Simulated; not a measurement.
# Ag2Be4, PBE with spin-orbit coupling: a self-consistent calculation at fixed positions

Program: an electronic-structure code (development build), plane waves with its own PAW datasets. The cell is strained, with displaced atoms. It was generated, and needn't be a real material.

## Input

Lengths are in Å, energies in eV and positions fractional. Keys for the starting density, mixing and convergence are left out.

```yaml
crystal:
  lattice:
    - [-0.021928, 3.129791, 3.165569]
    - [3.135471, -0.037774, 3.181415]
    - [3.200606, 3.210773, -0.10291]
  atoms:
    - { symbol: Ag, position: [0.01282, 0.9986, 0.997516] }
    - { symbol: Ag, position: [0.256966, 0.23857, 0.246355] }
    - { symbol: Be, position: [0.621768, 0.633442, 0.6187] }
    - { symbol: Be, position: [0.133886, 0.621807, 0.614696] }
    - { symbol: Be, position: [0.626465, 0.622307, 0.125816] }
    - { symbol: Be, position: [0.631551, 0.122279, 0.615299] }
kpoints:
  mp_grid: { grid: [5, 5, 5], shift: [0.5, 0.5, 0.0] }
magnetization:
  noncollinear: true
  spin_orbit: true
scf:
  occupations: { method: fermi_dirac, width: 0.0213 }
hamiltonian:
  pseudopotentials: { kind: paw_fr }
  xc: pbe
basis:
  ecutwfc: 420
```

## Result

- Free energy: -15556.6708 eV per cell, -2592.7785 eV per atom (its zero depends on the PAW datasets)
- Energy extrapolated to zero smearing: -15556.6695 eV per cell
- Valence electrons: 46
- k-points at the start of the run: 63
- Spin: spinor wavefunctions, with every site's spin moment under 0.01 μB

Electrons near each atom are the smooth valence density's integral over a sphere (radii in Å: Ag 1.40, Be 1.31). The spheres may overlap, only waves up to 11 Å⁻¹ are summed, and the values aren't ionic charges.

| Atom | Electrons |
|---|---|
| Ag 1 | 18.32 |
| Ag 2 | 18.32 |
| Be 3 | 2.12 |
| Be 4 | 2.11 |
| Be 5 | 2.09 |
| Be 6 | 2.11 |

Long-wave Fourier components of the smooth valence density, as its integral over the cell times exp(-iG·r), in electrons:

| h k l | d, Å | Re | Im |
|---|---|---|---|
| 0 0 1 | 3.788 | 13.3 | -13.0 |
| 0 1 0 | 3.686 | 14.1 | -12.8 |
| 1 0 0 | 3.663 | 12.3 | -14.1 |
| 1 1 1 | 3.630 | 12.2 | 12.1 |
| 1 1 0 | 3.222 | 0.00 | -1.32 |
| 1 0 1 | 3.187 | 0.05 | -0.59 |
| 0 1 1 | 3.178 | 0.04 | -0.93 |
| 0 1 -1 | 2.309 | 19.9 | 0.38 |
| 1 0 -1 | 2.294 | 19.7 | -1.61 |
| 1 1 2 | 2.265 | 19.5 | 0.36 |
| 1 -1 0 | 2.236 | 19.1 | -1.92 |
| 1 2 1 | 2.233 | 19.1 | 0.73 |
| 2 1 1 | 2.226 | 19.0 | -1.22 |
| 1 1 -1 | 1.976 | 8.17 | -8.87 |

This state isn't known to be the ground state.
